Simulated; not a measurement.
# HfCo2Sn, a composed functional: a self-consistent calculation at fixed positions

Program: an electronic-structure code (development build), plane waves with its own PAW datasets. The cell is strained, with displaced atoms. It was generated, and needn't be a real material.

## Input

Lengths are in Å, energies in eV and positions fractional. Keys for the starting density, mixing and convergence are left out.

```yaml
crystal:
  lattice:
    - [-0.006126, 3.197647, 3.184813]
    - [3.181908, 0.003521, 3.175166]
    - [3.192195, 3.198286, -0.006766]
  atoms:
    - { symbol: Hf, position: [0.995888, 0.025687, 0.996405] }
    - { symbol: Co, position: [0.254637, 0.238494, 0.263937] }
    - { symbol: Co, position: [0.756263, 0.732592, 0.771956] }
    - { symbol: Sn, position: [0.446671, 0.548977, 0.506178] }
kpoints:
  mp_grid: { grid: [5, 5, 5], shift: [0.0, 0.5, 0.0] }
magnetization:
  spin_polarized: false
scf:
  occupations: { method: gaussian, width: 0.0693 }
  lower_state_search: "off"
hamiltonian:
  pseudopotentials: { kind: paw }
  xc: { exchange: b88, correlation: pbe }
basis:
  ecutwfc: 420
```

## Result

- Free energy: -32069.7040 eV per cell, -8017.4260 eV per atom (its zero depends on the PAW datasets)
- Energy extrapolated to zero smearing: -32069.7015 eV per cell
- Valence electrons: 74
- k-points at the start of the run: 63
- Spin: not polarised

Electrons near each atom are the smooth valence density's integral over a sphere (radii in Å: Hf 1.40, Co 1.39, Sn 1.40). The spheres may overlap, only waves up to 11 Å⁻¹ are summed, and the values aren't ionic charges.

| Atom | Electrons |
|---|---|
| Hf 1 | 24.03 |
| Co 2 | 16.75 |
| Co 3 | 16.76 |
| Sn 4 | 12.46 |

Long-wave Fourier components of the smooth valence density, as the integral over the cell of the density times exp(-iG·r), in electrons:

| h k l | d, Å | Re | Im |
|---|---|---|---|
| 0 0 1 | 3.690 | 10.7 | 0.74 |
| 1 0 0 | 3.689 | 10.7 | -2.64 |
| 1 1 1 | 3.680 | 9.55 | -2.08 |
| 0 1 0 | 3.674 | 9.69 | -0.32 |
| 1 0 1 | 3.196 | 0.46 | 7.27 |
| 0 1 1 | 3.190 | -0.13 | -4.88 |
| 1 1 0 | 3.183 | 0.41 | -3.71 |
| 1 1 2 | 2.259 | 40.6 | -5.10 |
| 1 0 -1 | 2.259 | 40.5 | 3.91 |
| 2 1 1 | 2.256 | 40.5 | -1.19 |
| 1 -1 0 | 2.256 | 39.3 | 3.53 |
| 0 1 -1 | 2.255 | 40.0 | 0.16 |
| 1 2 1 | 2.248 | 39.9 | -4.86 |
| 1 0 2 | 1.927 | 5.78 | -0.18 |

This state isn't known to be the ground state. Spin polarisation was switched off, and a magnetic state may lie much lower.
